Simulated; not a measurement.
# Se16Sr8Ge4Ho, a composed functional: a self-consistent calculation at fixed positions

Program: an electronic-structure code (development build), plane waves with its own PAW datasets. The cell is a crystal's, with a point defect. It was generated, and needn't be a real material. It carries a charge of -1 e.

## Input

Lengths are in Å, energies in eV and positions fractional. Keys for the starting density, mixing and convergence are left out.

```yaml
crystal:
  lattice:
    - [-10.804456, -0.16743, 0.072479]
    - [-0.16417, -5.243502, 10.617001]
    - [0.059708, 5.45757, 3.640513]
  atoms:
    - { symbol: Se, position: [0.434372, 0.066063, 0.49875] }
    - { symbol: Se, position: [0.439407, 0.567401, 0.005578] }
    - { symbol: Se, position: [0.561839, 0.293218, 0.846331] }
    - { symbol: Se, position: [0.56768, 0.787094, 0.354704] }
    - { symbol: Se, position: [0.063194, 0.072497, 0.506242] }
    - { symbol: Se, position: [0.061399, 0.566594, 0.007001] }
    - { symbol: Se, position: [0.943742, 0.280777, 0.851424] }
    - { symbol: Se, position: [0.944313, 0.788418, 0.351552] }
    - { symbol: Sr, position: [0.751886, 0.178603, 0.570967] }
    - { symbol: Sr, position: [0.74679, 0.680549, 0.067291] }
    - { symbol: Sr, position: [0.255854, 0.373479, 0.994082] }
    - { symbol: Sr, position: [0.248949, 0.879199, 0.489477] }
    - { symbol: Se, position: [0.755615, 0.414795, 0.278103] }
    - { symbol: Se, position: [0.753034, 0.919024, 0.779513] }
    - { symbol: Se, position: [0.249834, 0.341157, 0.487262] }
    - { symbol: Se, position: [0.251995, 0.849259, 0.999878] }
    - { symbol: Ge, position: [0.747889, 0.381847, 0.925298] }
    - { symbol: Ge, position: [0.750386, 0.882145, 0.428111] }
    - { symbol: Ge, position: [0.251875, 0.154388, 0.605205] }
    - { symbol: Ge, position: [0.253042, 0.659569, 0.108431] }
    - { symbol: Se, position: [0.757058, 0.055863, 0.206669] }
    - { symbol: Se, position: [0.752781, 0.553973, 0.712027] }
    - { symbol: Se, position: [0.249244, 0.132514, 0.982897] }
    - { symbol: Se, position: [0.25098, 0.630425, 0.469678] }
    - { symbol: Sr, position: [0.006777, 0.000378, 0.997576] }
    - { symbol: Sr, position: [0.004899, 0.498148, 0.497604] }
    - { symbol: Sr, position: [0.500587, 0.002307, 0.009254] }
    - { symbol: Sr, position: [0.500328, 0.50276, 0.49878] }
    - { symbol: Ho, position: [0.491146, 0.723532, 0.710248] }
kpoints:
  mp_grid: { grid: [2, 2, 3], shift: [0.5, 0.0, 0.5] }
magnetization:
  spin_polarized: false
scf:
  occupations: { method: fermi_dirac, width: 0.063 }
  lower_state_search: "off"
hamiltonian:
  pseudopotentials: { kind: paw }
  xc: { exchange: { rpbe: 0.28, b88: 0.72 }, correlation: pbe }
total_charge: -1
basis:
  ecutwfc: 420
```

## Result

- Free energy: -144689.4987 eV per cell, -4989.2931 eV per atom (its zero depends on the PAW datasets)
- Energy extrapolated to zero smearing: -144689.2665 eV per cell
- Valence electrons: 414
- k-points at the start of the run: 6
- Spin: not polarised

Electrons near each atom are the smooth valence density's integral over a sphere (radii in Å: Se 1.40, Sr 1.40, Ge 1.40, Ho 1.40). The spheres may overlap, only waves up to 11 Å⁻¹ are summed, and the values aren't ionic charges.

| Atom | Electrons |
|---|---|
| Se 1 | 15.06 |
| Se 2 | 15.21 |
| Se 3 | 15.07 |
| Se 4 | 15.26 |
| Se 5 | 15.06 |
| Se 6 | 15.03 |
| Se 7 | 15.02 |
| Se 8 | 15.04 |
| Sr 9 | 8.03 |
| Sr 10 | 8.05 |
| Sr 11 | 8.03 |
| Sr 12 | 8.07 |
| Se 13 | 15.08 |
| Se 14 | 15.09 |
| Se 15 | 15.18 |
| Se 16 | 15.16 |
| Ge 17 | 13.12 |
| Ge 18 | 13.15 |
| Ge 19 | 13.21 |
| Ge 20 | 13.22 |
| Se 21 | 15.13 |
| Se 22 | 15.15 |
| Se 23 | 15.13 |
| Se 24 | 15.16 |
| Sr 25 | 8.00 |
| Sr 26 | 7.99 |
| Sr 27 | 8.00 |
| Sr 28 | 8.06 |
| Ho 29 | 19.26 |

Long-wave Fourier components of the smooth valence density, as the integral over the cell of the density times exp(-iG·r), in electrons:

| h k l | d, Å | Re | Im |
|---|---|---|---|
| 0 1 0 | 11.738 | -2.02 | 18.3 |
| 1 0 0 | 10.800 | -18.6 | -2.58 |
| 1 1 0 | 8.066 | 5.22 | -21.5 |
| 1 -1 0 | 7.834 | 4.85 | 19.3 |
| 0 0 1 | 6.504 | -4.61 | 15.0 |
| 0 1 1 | 6.030 | 7.78 | -16.2 |
| 0 2 0 | 5.869 | 6.77 | -13.9 |
| 1 0 -1 | 5.627 | 6.34 | 18.4 |
| 1 0 1 | 5.519 | 1.86 | -16.8 |
| 0 1 -1 | 5.400 | -58.5 | 0.00 |
| 2 0 0 | 5.400 | -62.6 | 3.22 |
| 1 -1 -1 | 5.277 | -36.4 | -25.2 |
| 1 1 1 | 5.253 | 70.9 | -7.55 |
| 1 2 0 | 5.221 | -38.5 | 22.4 |

This state isn't known to be the ground state. Spin polarisation was switched off, and a magnetic state may lie much lower.
